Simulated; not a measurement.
# CrF6Rb2Na, a composed functional: a self-consistent calculation at fixed positions

Program: an electronic-structure code (development build), plane waves with its own PAW datasets. The cell is a known structure type with other elements put in, at an estimated volume. It was generated, and needn't be a real material.

## Input

Lengths are in Å, energies in eV and positions fractional. Keys for the starting density, mixing and convergence are left out.

```yaml
crystal:
  lattice:
    - [0.0, 4.211511, 4.211511]
    - [4.211511, 0.0, 4.211511]
    - [4.211511, 4.211511, 0.0]
  atoms:
    - { symbol: Cr, position: [0.0, 0.0, 0.0] }
    - { symbol: F, position: [0.7707, 0.2293, 0.2293] }
    - { symbol: F, position: [0.2293, 0.7707, 0.2293] }
    - { symbol: F, position: [0.2293, 0.7707, 0.7707] }
    - { symbol: F, position: [0.7707, 0.2293, 0.7707] }
    - { symbol: F, position: [0.2293, 0.2293, 0.7707] }
    - { symbol: F, position: [0.7707, 0.7707, 0.2293] }
    - { symbol: Rb, position: [0.25, 0.25, 0.25] }
    - { symbol: Rb, position: [0.75, 0.75, 0.75] }
    - { symbol: Na, position: [0.5, 0.5, 0.5] }
kpoints:
  mp_grid: { grid: [4, 4, 4], shift: [0.0, 0.0, 0.0] }
magnetization:
  spin_polarized: false
scf:
  occupations: { method: gaussian, width: 0.0511 }
  lower_state_search: "off"
hamiltonian:
  pseudopotentials: { kind: paw }
  xc: { exchange: b88, correlation: pbe }
basis:
  ecutwfc: 420
```

## Result

- Free energy: -16300.8379 eV per cell, -1630.0838 eV per atom (its zero depends on the PAW datasets)
- Energy extrapolated to zero smearing: -16300.8043 eV per cell
- Valence electrons: 83
- k-points at the start of the run: 8
- Spin: not polarised

Electrons near each atom are the smooth valence density's integral over a sphere (radii in Å: Cr 1.40, F 0.96, Rb 1.40, Na 1.40). The spheres may overlap, only waves up to 11 Å⁻¹ are summed, and the values aren't ionic charges.

| Atom | Electrons |
|---|---|
| Cr 1 | 14.21 |
| F 2 | 6.73 |
| F 3 | 6.73 |
| F 4 | 6.73 |
| F 5 | 6.73 |
| F 6 | 6.73 |
| F 7 | 6.73 |
| Rb 8 | 7.48 |
| Rb 9 | 7.48 |
| Na 10 | 8.43 |

Long-wave Fourier components of the smooth valence density, as its integral over the cell times exp(-iG·r), in electrons:

| h k l | d, Å | Re | Im |
|---|---|---|---|
| 0 0 1 | 4.863 | 8.84 | 0.00 |
| 0 1 0 | 4.863 | 8.84 | 0.00 |
| 1 0 0 | 4.863 | 8.84 | 0.00 |
| 1 1 1 | 4.863 | 8.84 | 0.00 |
| 0 1 1 | 4.212 | 19.7 | 0.00 |
| 1 0 1 | 4.212 | 19.7 | 0.00 |
| 1 1 0 | 4.212 | 19.7 | 0.00 |
| 1 2 1 | 2.978 | 13.9 | 0.00 |
| 2 1 1 | 2.978 | 13.9 | 0.00 |
| 0 1 -1 | 2.978 | 13.9 | 0.00 |
| 1 0 -1 | 2.978 | 13.9 | 0.00 |
| 1 1 2 | 2.978 | 13.9 | 0.00 |
| 1 -1 0 | 2.978 | 13.9 | 0.00 |
| 0 1 2 | 2.540 | 0.84 | 0.00 |

This state isn't known to be the ground state.
